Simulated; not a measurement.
# RuYb2H6, PBE: a self-consistent calculation at fixed positions

Program: an electronic-structure code (development build), plane waves with its own PAW datasets. The cell is a known structure type with other elements put in, at an estimated volume. It was generated, and needn't be a real material.

## Input

Lengths are in Å, energies in eV and positions fractional. Keys for the starting density, mixing and convergence are left out.

```yaml
crystal:
  lattice:
    - [0.0, 3.65754939, 3.65754939]
    - [3.65754939, 0.0, 3.65754939]
    - [3.65754939, 3.65754939, 0.0]
  atoms:
    - { symbol: Ru, position: [0.0, 0.0, 0.0] }
    - { symbol: Yb, position: [0.25, 0.25, 0.25] }
    - { symbol: Yb, position: [0.75, 0.75, 0.75] }
    - { symbol: H, position: [0.777, 0.223, 0.223] }
    - { symbol: H, position: [0.223, 0.777, 0.223] }
    - { symbol: H, position: [0.223, 0.777, 0.777] }
    - { symbol: H, position: [0.777, 0.223, 0.777] }
    - { symbol: H, position: [0.223, 0.223, 0.777] }
    - { symbol: H, position: [0.777, 0.777, 0.223] }
kpoints:
  mp_grid: { grid: [4, 4, 4], shift: [0.0, 0.0, 0.0] }
magnetization:
  spin_polarized: true
scf:
  occupations: { method: fermi_dirac, width: 0.0172 }
hamiltonian:
  pseudopotentials: { kind: paw }
  xc: pbe
basis:
  ecutwfc: 420
```

## Result

- Free energy: -33568.6162 eV per cell, -3729.8462 eV per atom (its zero depends on the PAW datasets)
- Energy extrapolated to zero smearing: -33568.6131 eV per cell
- Valence electrons: 70
- k-points at the start of the run: 8
- Spin: collinear, with every site's spin moment under 0.01 μB

Electrons near each atom are the smooth valence density's integral over a sphere (radii in Å: Ru 1.40, Yb 1.40, H 0.66). The spheres may overlap, only waves up to 11 Å⁻¹ are summed, and the values aren't ionic charges.

| Atom | Electrons |
|---|---|
| Ru 1 | 16.02 |
| Yb 2 | 22.05 |
| Yb 3 | 22.05 |
| H 4 | 0.72 |
| H 5 | 0.72 |
| H 6 | 0.72 |
| H 7 | 0.72 |
| H 8 | 0.72 |
| H 9 | 0.72 |

Long-wave Fourier components of the smooth valence density, as its integral over the cell times exp(-iG·r), in electrons:

| h k l | d, Å | Re | Im |
|---|---|---|---|
| 0 1 0 | 4.223 | 13.2 | 0.00 |
| 1 0 0 | 4.223 | 13.2 | 0.00 |
| 1 1 1 | 4.223 | 13.2 | 0.00 |
| 0 0 1 | 4.223 | 13.2 | 0.00 |
| 0 1 1 | 3.658 | -23.5 | 0.00 |
| 1 0 1 | 3.658 | -23.5 | 0.00 |
| 1 1 0 | 3.658 | -23.5 | 0.00 |
| 0 1 -1 | 2.586 | 37.2 | 0.00 |
| 1 0 -1 | 2.586 | 37.2 | 0.00 |
| 1 1 2 | 2.586 | 37.2 | 0.00 |
| 1 2 1 | 2.586 | 37.2 | 0.00 |
| 1 -1 0 | 2.586 | 37.2 | 0.00 |
| 2 1 1 | 2.586 | 37.2 | 0.00 |
| 1 2 2 | 2.206 | 6.40 | 0.00 |

This state isn't known to be the ground state.
